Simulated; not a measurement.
# Sr2Si2Ge2, r2SCAN: a self-consistent calculation at fixed positions

Program: an electronic-structure code (development build), plane waves with its own PAW datasets. The cell is a known structure type with other elements put in, at an estimated volume. It was generated, and needn't be a real material.

## Input

Lengths are in Å, energies in eV and positions fractional. Keys for the starting density, mixing and convergence are left out.

```yaml
crystal:
  lattice:
    - [2.198089, 3.807199, 0.0]
    - [-2.198089, 3.807199, 0.0]
    - [0.0, 0.0, 9.703259]
  atoms:
    - { symbol: Sr, position: [0.0, 0.0, 0.0] }
    - { symbol: Sr, position: [0.0, 0.0, 0.5] }
    - { symbol: Si, position: [0.3333, 0.3334, 0.25] }
    - { symbol: Si, position: [0.6666, 0.6667, 0.75] }
    - { symbol: Ge, position: [0.3333, 0.3334, 0.75] }
    - { symbol: Ge, position: [0.6666, 0.6667, 0.25] }
kpoints:
  mp_grid: { grid: [5, 5, 2], shift: [0.0, 0.0, 0.5] }
magnetization:
  spin_polarized: false
scf:
  occupations: { method: fermi_dirac }
  lower_state_search: "off"
hamiltonian:
  pseudopotentials: { kind: paw }
  xc: r2scan
basis:
  ecutwfc: 500
```

## Result

- Free energy: -16996.6018 eV per cell, -2832.7670 eV per atom (its zero depends on the PAW datasets)
- Energy extrapolated to zero smearing: -16996.5835 eV per cell
- Valence electrons: 56
- k-points at the start of the run: 9
- Spin: not polarised

Electrons near each atom are the smooth valence density's integral over a sphere (radii in Å: Sr 1.40, Si 1.40, Ge 1.40). The spheres may overlap, only waves up to 11 Å⁻¹ are summed, and the values aren't ionic charges.

| Atom | Electrons |
|---|---|
| Sr 1 | 7.99 |
| Sr 2 | 7.99 |
| Si 3 | 3.20 |
| Si 4 | 3.20 |
| Ge 5 | 12.96 |
| Ge 6 | 12.96 |

Long-wave Fourier components of the smooth valence density, as its integral over the cell times exp(-iG·r), in electrons:

| h k l | d, Å | Re | Im |
|---|---|---|---|
| 0 0 2 | 4.852 | -14.8 | 0.00 |
| 0 1 0 | 3.807 | -1.12 | 0.00 |
| 1 0 0 | 3.807 | -1.12 | 0.00 |
| 1 1 0 | 3.807 | -1.11 | 0.00 |
| 0 1 1 | 3.544 | 15.6 | 0.00 |
| 0 1 -1 | 3.544 | -15.6 | 0.00 |
| 1 0 1 | 3.544 | 15.6 | 0.00 |
| 1 0 -1 | 3.544 | -15.6 | 0.00 |
| 1 1 1 | 3.544 | -15.6 | 0.00 |
| 1 1 -1 | 3.544 | 15.6 | 0.00 |
| 0 1 2 | 2.995 | 19.8 | 0.00 |
| 0 1 -2 | 2.995 | 19.8 | 0.00 |
| 1 0 2 | 2.995 | 19.8 | 0.00 |
| 1 0 -2 | 2.995 | 19.8 | 0.00 |

This state isn't known to be the ground state.
